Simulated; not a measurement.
# F6K4B2Li2, r2SCAN: a self-consistent calculation at fixed positions

Program: an electronic-structure code (development build), plane waves with its own PAW datasets. The cell is a known structure type with other elements put in, at an estimated volume. It was generated, and needn't be a real material.

## Input

Lengths are in Å, energies in eV and positions fractional. Keys for the starting density, mixing and convergence are left out.

```yaml
crystal:
  lattice:
    - [4.435891, 3.078947, 0.0]
    - [4.435891, -3.078947, 0.0]
    - [1.620708, 0.0, -7.268492]
  atoms:
    - { symbol: F, position: [0.9067, 0.5765, 0.9137] }
    - { symbol: F, position: [0.4235, 0.0933, 0.0863] }
    - { symbol: K, position: [0.0, 0.0, 0.0] }
    - { symbol: B, position: [0.4888, 0.2146, 0.2167] }
    - { symbol: B, position: [0.7854, 0.5112, 0.7833] }
    - { symbol: Li, position: [0.5423, 0.7355, 0.0305] }
    - { symbol: Li, position: [0.2645, 0.4577, 0.9695] }
    - { symbol: K, position: [0.4933, 0.1593, 0.6755] }
    - { symbol: K, position: [0.8407, 0.5067, 0.3245] }
    - { symbol: F, position: [0.5051, 0.6299, 0.7868] }
    - { symbol: F, position: [0.3701, 0.4949, 0.2132] }
    - { symbol: F, position: [0.6768, 0.0606, 0.3337] }
    - { symbol: F, position: [0.9394, 0.3232, 0.6663] }
    - { symbol: K, position: [0.1646, 0.8354, 0.5] }
kpoints:
  mp_grid: { grid: [4, 4, 3], shift: [0.0, 0.0, 0.5] }
magnetization:
  spin_polarized: false
scf:
  occupations: { method: fermi_dirac }
  lower_state_search: "off"
hamiltonian:
  pseudopotentials: { kind: paw }
  xc: r2scan
basis:
  ecutwfc: 500
```

## Result

- Free energy: -11749.0033 eV per cell, -839.2145 eV per atom (its zero depends on the PAW datasets)
- Energy extrapolated to zero smearing: -11748.9664 eV per cell
- Valence electrons: 90
- k-points at the start of the run: 17
- Spin: not polarised

Electrons near each atom are the smooth valence density's integral over a sphere (radii in Å: F 0.96, K 1.40, B 1.15, Li 1.40). The spheres may overlap, only waves up to 11 Å⁻¹ are summed, and the values aren't ionic charges.

| Atom | Electrons |
|---|---|
| F 1 | 6.88 |
| F 2 | 6.88 |
| K 3 | 7.98 |
| B 4 | 5.05 |
| B 5 | 5.05 |
| Li 6 | 3.43 |
| Li 7 | 3.43 |
| K 8 | 7.92 |
| K 9 | 7.92 |
| F 10 | 6.87 |
| F 11 | 6.87 |
| F 12 | 6.86 |
| F 13 | 6.86 |
| K 14 | 7.91 |

Long-wave Fourier components of the smooth valence density, as its integral over the cell times exp(-iG·r), in electrons:

| h k l | d, Å | Re | Im |
|---|---|---|---|
| 0 0 1 | 7.269 | 6.80 | 0.00 |
| 0 1 0 | 5.018 | -4.73 | -4.18 |
| 1 0 0 | 5.018 | -4.73 | 4.18 |
| 0 1 1 | 4.397 | -3.99 | -2.51 |
| 1 0 1 | 4.397 | -3.99 | 2.51 |
| 1 1 0 | 4.330 | -1.56 | 0.00 |
| 1 1 1 | 4.136 | 8.03 | 0.00 |
| 0 1 -1 | 3.906 | -0.71 | 6.87 |
| 1 0 -1 | 3.906 | -0.71 | -6.87 |
| 0 0 2 | 3.634 | -5.14 | 0.00 |
| 1 1 -1 | 3.408 | -17.4 | 0.00 |
| 1 1 2 | 3.140 | 4.72 | 0.00 |
| 0 1 2 | 3.137 | 2.65 | 0.34 |
| 1 0 2 | 3.137 | 2.65 | -0.34 |

This state isn't known to be the ground state.
